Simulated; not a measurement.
# PdO6Sm2, r2SCAN +U: a self-consistent calculation at fixed positions

Program: an electronic-structure code (development build), plane waves with its own PAW datasets. The cell is a crystal's, with a point defect. It was generated, and needn't be a real material.

## Input

Lengths are in Å, energies in eV and positions fractional. Keys for the starting density, mixing and convergence are left out.

```yaml
crystal:
  lattice:
    - [3.842029, -0.035001, 0.02094]
    - [-0.136143, 5.588951, -0.039451]
    - [-1.598068, -0.16964, 6.703994]
  atoms:
    - { symbol: Pd, position: [0.996946, 0.022259, 0.000282] }
    - { symbol: O, position: [0.091908, 0.81031, 0.779477] }
    - { symbol: O, position: [0.831599, 0.185298, 0.181371] }
    - { symbol: O, position: [0.164424, 0.277641, 0.87218] }
    - { symbol: O, position: [0.801453, 0.687003, 0.117285] }
    - { symbol: Sm, position: [0.98578, 0.017608, 0.520195] }
    - { symbol: Sm, position: [0.399956, 0.472011, 0.225364] }
    - { symbol: O, position: [0.461647, 0.705997, 0.490012] }
    - { symbol: O, position: [0.461953, 0.263767, 0.526945] }
kpoints:
  mp_grid: { grid: [5, 3, 3], shift: [0.5, 0.5, 0.5] }
magnetization:
  spin_polarized: false
scf:
  occupations: { method: fermi_dirac }
hamiltonian:
  pseudopotentials: { kind: paw }
  xc: r2scan
  hubbard:
    projectors: all-electron-ortho-atomic
    sites:
      - { species: Pd, l: d, u_eff: 1.31 }
      - { species: Sm, l: f, u_eff: 3.84 }
total_charge: 1
basis:
  ecutwfc: 500
```

## Result

- Free energy: -26903.7559 eV per cell, -2989.3062 eV per atom (its zero depends on the PAW datasets)
- Energy extrapolated to zero smearing: -26903.5710 eV per cell
- Valence electrons: 85
- k-points at the start of the run: 23
- Spin: not polarised

Electrons near each atom are the smooth valence density's integral over a sphere (radii in Å: Pd 1.40, O 0.95, Sm 1.40). The spheres may overlap, only waves up to 11 Å⁻¹ are summed, and the values aren't ionic charges.

| Atom | Electrons |
|---|---|
| Pd 1 | 17.84 |
| O 2 | 5.45 |
| O 3 | 5.69 |
| O 4 | 5.43 |
| O 5 | 5.50 |
| Sm 6 | 13.53 |
| Sm 7 | 13.57 |
| O 8 | 5.43 |
| O 9 | 5.49 |

Eigenvalues of the Hubbard occupation matrices (for one spin):

- Pd 1 4d: 0.57 0.78 0.90 0.94 0.95
- Sm 6 4f: 0.01 0.01 0.02 0.03 0.50 0.98 0.99
- Sm 7 4f: 0.01 0.01 0.03 0.04 0.47 0.98 0.99

Long-wave Fourier components of the smooth valence density, as its integral over the cell times exp(-iG·r), in electrons:

| h k l | d, Å | Re | Im |
|---|---|---|---|
| 0 0 1 | 6.711 | 5.07 | -10.3 |
| 0 1 0 | 5.584 | 14.4 | -6.20 |
| 0 1 -1 | 4.367 | 4.96 | -15.0 |
| 0 1 1 | 4.222 | -0.56 | 10.8 |
| 1 0 0 | 3.740 | 15.9 | -5.05 |
| 1 0 -1 | 3.637 | 9.13 | -8.61 |
| 0 0 2 | 3.356 | 14.4 | -8.23 |
| 1 -1 0 | 3.167 | 33.5 | 6.84 |
| 1 -1 -1 | 3.077 | -1.92 | 5.66 |
| 1 1 0 | 3.051 | 27.1 | 5.36 |
| 1 1 -1 | 3.019 | -4.49 | 3.55 |
| 1 0 1 | 2.990 | 20.9 | 12.2 |
| 0 1 -2 | 2.921 | 21.6 | -2.25 |
| 1 0 -2 | 2.839 | 2.53 | 2.47 |

This state isn't known to be the ground state.
